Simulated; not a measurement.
# CrS2H2, r2SCAN +U with spin-orbit coupling: a self-consistent calculation at fixed positions

Program: an electronic-structure code (development build), plane waves with its own PAW datasets. The cell is a known structure type with other elements put in, at an estimated volume. It was generated, and needn't be a real material.

## Input

Lengths are in Å, energies in eV and positions fractional. Keys for the starting density, mixing and convergence are left out.

```yaml
crystal:
  lattice:
    - [3.743919, 0.0, 0.0]
    - [-1.87196, 3.242331, 0.0]
    - [0.0, 0.0, 5.515061]
  atoms:
    - { symbol: Cr, position: [0.0, 0.0, 0.0], spin: 3, spin_axis: [0.0, 0.0, 1.0] }
    - { symbol: S, position: [0.3333, 0.6667, 0.2153] }
    - { symbol: S, position: [0.6667, 0.3333, 0.7847] }
    - { symbol: H, position: [0.3333, 0.6667, 0.4537] }
    - { symbol: H, position: [0.6667, 0.3333, 0.5463] }
kpoints:
  mp_grid: { grid: [6, 6, 3], shift: [0.0, 0.0, 0.5] }
magnetization:
  noncollinear: true
  spin_orbit: true
scf:
  occupations: { method: cold, width: 0.1055 }
hamiltonian:
  pseudopotentials: { kind: paw_fr }
  xc: r2scan
  hubbard:
    projectors: all-electron-ortho-atomic
    sites: [{ species: Cr, l: d, u_eff: 6.3 }]
basis:
  ecutwfc: 500
```

## Result

- Free energy: -5224.1252 eV per cell, -1044.8250 eV per atom (its zero depends on the PAW datasets)
- Energy extrapolated to zero smearing: -5224.1252 eV per cell
- Valence electrons: 28
- k-points at the start of the run: 34
- Spin: spinor wavefunctions
- Total spin moment of the cell: about (0.0, 0.0, 4.0) μB

Electrons near each atom are the smooth valence density's integral over a sphere (radii in Å: Cr 1.40, S 1.32, H 0.66). The spheres may overlap, only waves up to 11 Å⁻¹ are summed, and the values aren't ionic charges. The spin moments are the program's own, under a smooth weight round each atom that overlaps its neighbours', so an atom can show some of a neighbour's spin and they needn't add up to the total.

| Atom | Electrons | Spin moment (x, y, z), μB |
|---|---|---|
| Cr 1 | 13.19 | 0.00, 0.00, 3.40 |
| S 2 | 5.73 | 0.00, 0.00, 0.06 |
| S 3 | 5.73 | 0.00, 0.00, 0.06 |
| H 4 | 0.78 | 0.00, 0.00, 0.01 |
| H 5 | 0.78 | 0.00, 0.00, 0.01 |

Eigenvalues of the Hubbard occupation matrices (spin and orbital together):

- Cr 1 3d: 0.01 0.03 0.03 0.12 0.14 0.29 0.98 0.99 0.99 0.99

Long-wave Fourier components of the smooth valence density, as its integral over the cell times exp(-iG·r), in electrons:

| h k l | d, Å | Re | Im |
|---|---|---|---|
| 0 0 1 | 5.515 | 12.6 | 0.00 |
| 0 1 0 | 3.242 | 6.20 | 0.00 |
| 1 0 0 | 3.242 | 6.20 | 0.00 |
| 1 -1 0 | 3.242 | 6.20 | 0.00 |
| 0 1 1 | 2.795 | 13.2 | 0.00 |
| 0 1 -1 | 2.795 | 4.73 | 0.00 |
| 1 0 1 | 2.795 | 4.73 | 0.00 |
| 1 0 -1 | 2.795 | 13.2 | 0.00 |
| 1 -1 1 | 2.795 | 13.3 | 0.00 |
| 1 -1 -1 | 2.795 | 4.70 | 0.00 |
| 0 0 2 | 2.757 | 5.45 | 0.00 |
| 0 1 2 | 2.101 | 7.95 | 0.00 |
| 0 1 -2 | 2.101 | 7.39 | 0.00 |
| 1 0 2 | 2.101 | 7.39 | 0.00 |

This state isn't known to be the ground state.
